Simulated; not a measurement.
# PtMg, a composed functional: a self-consistent calculation at fixed positions

Program: an electronic-structure code (development build), plane waves with its own PAW datasets. The cell is a known structure type with other elements put in, at an estimated volume, with no exact symmetry. It was generated, and needn't be a real material.

## Input

Lengths are in Å, energies in eV and positions fractional. Keys for the starting density, mixing and convergence are left out.

```yaml
crystal:
  lattice:
    - [3.1578907, 0.04740035, -0.01900395]
    - [0.04740035, 3.19103509, -0.11209186]
    - [-0.01900395, -0.11209186, 3.23103162]
  atoms:
    - { symbol: Pt, position: [0.513581, 0.530649, 0.490948] }
    - { symbol: Mg, position: [0.997898, 0.998117, 0.010926] }
kpoints:
  mp_grid: { grid: [6, 6, 6], shift: [0.0, 0.5, 0.5] }
magnetization:
  spin_polarized: false
scf:
  occupations: { method: fermi_dirac, width: 0.1322 }
  lower_state_search: "off"
hamiltonian:
  pseudopotentials: { kind: paw }
  xc: { exchange: r2scan, correlation: pbesol }
basis:
  ecutwfc: 500
```

## Result

- Free energy: -14480.2753 eV per cell, -7240.1377 eV per atom (its zero depends on the PAW datasets)
- Energy extrapolated to zero smearing: -14480.2536 eV per cell
- Valence electrons: 28
- k-points at the start of the run: 108
- Spin: not polarised

Electrons near each atom are the smooth valence density's integral over a sphere (radii in Å: Pt 1.40, Mg 1.40). The spheres may overlap, only waves up to 11 Å⁻¹ are summed, and the values aren't ionic charges.

| Atom | Electrons |
|---|---|
| Pt 1 | 17.01 |
| Mg 2 | 9.23 |

Long-wave Fourier components of the smooth valence density, as its integral over the cell times exp(-iG·r), in electrons:

| h k l | d, Å | Re | Im |
|---|---|---|---|
| 0 0 1 | 3.225 | -4.31 | -1.18 |
| 0 1 0 | 3.184 | -4.01 | 2.32 |
| 1 0 0 | 3.157 | -4.11 | 1.08 |
| 0 1 -1 | 2.349 | 14.2 | -1.52 |
| 1 1 0 | 2.275 | 13.7 | -2.00 |
| 1 0 -1 | 2.268 | 13.9 | -0.60 |
| 1 0 1 | 2.244 | 13.8 | -0.56 |
| 1 -1 0 | 2.210 | 13.6 | 0.81 |
| 0 1 1 | 2.191 | 13.4 | -1.34 |
| 1 1 -1 | 1.911 | 0.03 | 2.46 |
| 1 -1 1 | 1.859 | 0.00 | -1.27 |
| 1 1 1 | 1.811 | 0.25 | 0.92 |
| 1 -1 -1 | 1.789 | 0.21 | 0.11 |
| 0 0 2 | 1.613 | 8.89 | -0.21 |

This state isn't known to be the ground state.
